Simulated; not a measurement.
# Te4Na8, a composed functional: a self-consistent calculation at fixed positions

Program: an electronic-structure code (development build), plane waves with its own PAW datasets. The cell is strained, with displaced atoms. It was generated, and needn't be a real material.

## Input

Lengths are in Å, energies in eV and positions fractional. Keys for the starting density, mixing and convergence are left out.

```yaml
crystal:
  lattice:
    - [-3.737138, -0.005566, 3.735873]
    - [3.73047, -7.457585, 3.740338]
    - [3.744407, 7.460389, 3.732009]
  atoms:
    - { symbol: Te, position: [0.008307, 0.019761, 0.999662] }
    - { symbol: Te, position: [0.029668, 0.487494, 0.503512] }
    - { symbol: Te, position: [0.476441, 0.007879, 0.500026] }
    - { symbol: Te, position: [0.490481, 0.465002, 0.976307] }
    - { symbol: Na, position: [0.975712, 0.128274, 0.373972] }
    - { symbol: Na, position: [0.020157, 0.602172, 0.866549] }
    - { symbol: Na, position: [0.525745, 0.110063, 0.869884] }
    - { symbol: Na, position: [0.48669, 0.606461, 0.335352] }
    - { symbol: Na, position: [0.023178, 0.361793, 0.111929] }
    - { symbol: Na, position: [0.994101, 0.852564, 0.60123] }
    - { symbol: Na, position: [0.507008, 0.354568, 0.608578] }
    - { symbol: Na, position: [0.448205, 0.889575, 0.113153] }
kpoints:
  mp_grid: { grid: [4, 2, 2], shift: [0.5, 0.0, 0.0] }
magnetization:
  spin_polarized: false
scf:
  occupations: { method: fermi_dirac, width: 0.0794 }
  lower_state_search: "off"
hamiltonian:
  pseudopotentials: { kind: paw }
  xc: { exchange: b88, correlation: lyp }
basis:
  ecutwfc: 420
```

## Result

- Free energy: -39916.1909 eV per cell, -3326.3492 eV per atom (its zero depends on the PAW datasets)
- Energy extrapolated to zero smearing: -39916.1909 eV per cell
- Valence electrons: 136
- k-points at the start of the run: 8
- Spin: not polarised

Electrons near each atom are the smooth valence density's integral over a sphere (radii in Å: Te 1.40, Na 1.40). The spheres may overlap, only waves up to 11 Å⁻¹ are summed, and the values aren't ionic charges.

| Atom | Electrons |
|---|---|
| Te 1 | 14.20 |
| Te 2 | 14.19 |
| Te 3 | 14.18 |
| Te 4 | 14.20 |
| Na 5 | 8.23 |
| Na 6 | 8.21 |
| Na 7 | 8.26 |
| Na 8 | 8.20 |
| Na 9 | 8.26 |
| Na 10 | 8.20 |
| Na 11 | 8.26 |
| Na 12 | 8.21 |

Long-wave Fourier components of the smooth valence density, as its integral over the cell times exp(-iG·r), in electrons:

| h k l | d, Å | Re | Im |
|---|---|---|---|
| 0 0 1 | 8.626 | 0.49 | 1.15 |
| 0 1 0 | 8.622 | 0.20 | -9.29 |
| 0 1 -1 | 7.459 | -0.14 | -0.76 |
| 0 1 1 | 5.285 | 0.59 | -4.58 |
| 1 0 0 | 5.284 | 0.23 | -8.21 |
| 1 0 -1 | 4.509 | 1.20 | 0.04 |
| 1 1 0 | 4.507 | 0.92 | 4.10 |
| 1 -1 0 | 4.503 | -4.64 | 0.64 |
| 1 0 1 | 4.503 | -3.58 | -1.38 |
| 0 1 -2 | 4.500 | 2.83 | -3.88 |
| 0 2 -1 | 4.499 | 4.46 | -0.34 |
| 1 1 -1 | 4.316 | 49.3 | -0.35 |
| 0 0 2 | 4.313 | 49.6 | 2.78 |
| 0 2 0 | 4.311 | 48.4 | 2.77 |

This state isn't known to be the ground state.
